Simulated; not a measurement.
# Pd4Mg2Sr4, PBE: a self-consistent calculation at fixed positions

Program: an electronic-structure code (development build), plane waves with its own PAW datasets. The cell is a known structure type with other elements put in, then strained and with its atoms displaced. It was generated, and needn't be a real material.

## Input

Lengths are in Å, energies in eV and positions fractional. Keys for the starting density, mixing and convergence are left out.

```yaml
crystal:
  lattice:
    - [5.117739, 2.994937, 0.019904]
    - [5.109214, -2.980324, 0.01422]
    - [1.85733, -0.004979, -8.057776]
  atoms:
    - { symbol: Pd, position: [0.185987, 0.043955, 0.985478] }
    - { symbol: Pd, position: [0.993033, 0.742674, 0.543123] }
    - { symbol: Pd, position: [0.712402, 0.982193, 0.017788] }
    - { symbol: Pd, position: [0.924637, 0.317967, 0.534966] }
    - { symbol: Mg, position: [0.146498, 0.851909, 0.745346] }
    - { symbol: Mg, position: [0.825741, 0.182675, 0.224935] }
    - { symbol: Sr, position: [0.444315, 0.163119, 0.663487] }
    - { symbol: Sr, position: [0.765313, 0.515965, 0.88552] }
    - { symbol: Sr, position: [0.498765, 0.776447, 0.362721] }
    - { symbol: Sr, position: [0.224856, 0.420742, 0.171325] }
kpoints:
  mp_grid: { grid: [4, 4, 3], shift: [0.5, 0.5, 0.0] }
magnetization:
  spin_polarized: false
scf:
  occupations: { method: fermi_dirac }
  lower_state_search: "off"
hamiltonian:
  pseudopotentials: { kind: paw }
  xc: pbe
basis:
  ecutwfc: 420
```

## Result

- Free energy: -45919.7328 eV per cell, -4591.9733 eV per atom (its zero depends on the PAW datasets)
- Energy extrapolated to zero smearing: -45919.6569 eV per cell
- Valence electrons: 132
- k-points at the start of the run: 24
- Spin: not polarised

Electrons near each atom are the smooth valence density's integral over a sphere (radii in Å: Pd 1.40, Mg 1.40, Sr 1.40). The spheres may overlap, only waves up to 11 Å⁻¹ are summed, and the values aren't ionic charges.

| Atom | Electrons |
|---|---|
| Pd 1 | 17.36 |
| Pd 2 | 17.28 |
| Pd 3 | 17.26 |
| Pd 4 | 17.22 |
| Mg 5 | 9.22 |
| Mg 6 | 9.10 |
| Sr 7 | 8.12 |
| Sr 8 | 8.16 |
| Sr 9 | 8.08 |
| Sr 10 | 8.09 |

Long-wave Fourier components of the smooth valence density, as its integral over the cell times exp(-iG·r), in electrons:

| h k l | d, Å | Re | Im |
|---|---|---|---|
| 0 0 1 | 8.064 | 2.56 | 6.92 |
| 1 0 0 | 5.133 | 28.6 | 6.90 |
| 0 1 0 | 5.119 | 23.1 | -3.89 |
| 1 1 0 | 4.987 | 0.62 | -5.19 |
| 1 1 1 | 4.736 | 0.99 | -1.32 |
| 1 0 1 | 4.569 | -8.97 | 6.27 |
| 0 1 1 | 4.566 | 17.7 | -4.61 |
| 1 0 -1 | 4.125 | -22.3 | -9.91 |
| 0 1 -1 | 4.112 | 32.7 | -9.40 |
| 0 0 2 | 4.032 | 30.4 | -15.3 |
| 1 1 -1 | 3.875 | -2.91 | -0.66 |
| 1 1 2 | 3.542 | 9.49 | -1.50 |
| 0 1 2 | 3.361 | 1.37 | -0.60 |
| 1 0 2 | 3.359 | 16.3 | -1.91 |

This state isn't known to be the ground state.
